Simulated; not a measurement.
# S4Nb2Na2, PBE +U with spin-orbit coupling: a self-consistent calculation at fixed positions

Program: an electronic-structure code (development build), plane waves with its own PAW datasets. The cell is a known structure type with other elements put in, at an estimated volume. It was generated, and needn't be a real material.

## Input

Lengths are in Å, energies in eV and positions fractional. Keys for the starting density, mixing and convergence are left out.

```yaml
crystal:
  lattice:
    - [1.697876, 2.940804, 0.0]
    - [-1.697876, 2.940804, 0.0]
    - [0.0, 0.0, 15.011258]
  atoms:
    - { symbol: S, position: [0.3333, 0.3334, 0.141] }
    - { symbol: S, position: [0.6666, 0.6667, 0.641] }
    - { symbol: S, position: [0.3333, 0.3334, 0.359] }
    - { symbol: S, position: [0.6667, 0.6667, 0.859] }
    - { symbol: Nb, position: [0.0, 0.0, 0.25], spin: 1, spin_axis: [0.0, 0.0, 1.0] }
    - { symbol: Nb, position: [0.0, 0.0, 0.75], spin: 1, spin_axis: [0.0, 0.0, 1.0] }
    - { symbol: Na, position: [0.0, 0.0, 0.0] }
    - { symbol: Na, position: [0.0, 0.0, 0.5] }
kpoints:
  mp_grid: { grid: [6, 6, 2], shift: [0.0, 0.0, 0.0] }
magnetization:
  noncollinear: true
  spin_orbit: true
scf:
  occupations: { method: fermi_dirac }
hamiltonian:
  pseudopotentials: { kind: paw_fr }
  xc: pbe
  hubbard:
    projectors: all-electron-ortho-atomic
    sites: [{ species: Nb, l: d, u_eff: 2.99 }]
basis:
  ecutwfc: 420
```

## Result

- Free energy: -15690.3467 eV per cell, -1961.2933 eV per atom (its zero depends on the PAW datasets)
- Energy extrapolated to zero smearing: -15690.3417 eV per cell
- Valence electrons: 68
- k-points at the start of the run: 42
- Spin: spinor wavefunctions, with every site's spin moment under 0.01 μB

Electrons near each atom are the smooth valence density's integral over a sphere (radii in Å: S 1.32, Nb 1.40, Na 1.40). The spheres may overlap, only waves up to 11 Å⁻¹ are summed, and the values aren't ionic charges.

| Atom | Electrons |
|---|---|
| S 1 | 5.46 |
| S 2 | 5.46 |
| S 3 | 5.46 |
| S 4 | 5.46 |
| Nb 5 | 11.28 |
| Nb 6 | 11.28 |
| Na 7 | 8.30 |
| Na 8 | 8.30 |

Eigenvalues of the Hubbard occupation matrices (spin and orbital together):

- Nb 5 4d: 0.33 0.33 0.33 0.33 0.42 0.42 0.44 0.44 0.56 0.56
- Nb 6 4d: 0.33 0.33 0.33 0.33 0.42 0.42 0.44 0.44 0.56 0.56

Long-wave Fourier components of the smooth valence density, as its integral over the cell times exp(-iG·r), in electrons:

| h k l | d, Å | Re | Im |
|---|---|---|---|
| 0 0 2 | 7.506 | -10.6 | 0.00 |
| 0 0 4 | 3.753 | 17.5 | 0.00 |
| 0 1 0 | 2.941 | 21.3 | 0.00 |
| 1 0 0 | 2.941 | 21.3 | 0.00 |
| 1 1 0 | 2.941 | 21.3 | 0.00 |
| 0 1 1 | 2.886 | -6.58 | 0.00 |
| 0 1 -1 | 2.886 | 6.58 | 0.00 |
| 1 0 1 | 2.886 | -6.58 | 0.00 |
| 1 0 -1 | 2.886 | 6.58 | 0.00 |
| 1 1 1 | 2.886 | 6.58 | 0.00 |
| 1 1 -1 | 2.886 | -6.58 | 0.00 |
| 0 1 2 | 2.738 | 1.64 | 0.00 |
| 0 1 -2 | 2.738 | 1.64 | 0.00 |
| 1 0 2 | 2.738 | 1.64 | 0.00 |

This state isn't known to be the ground state.
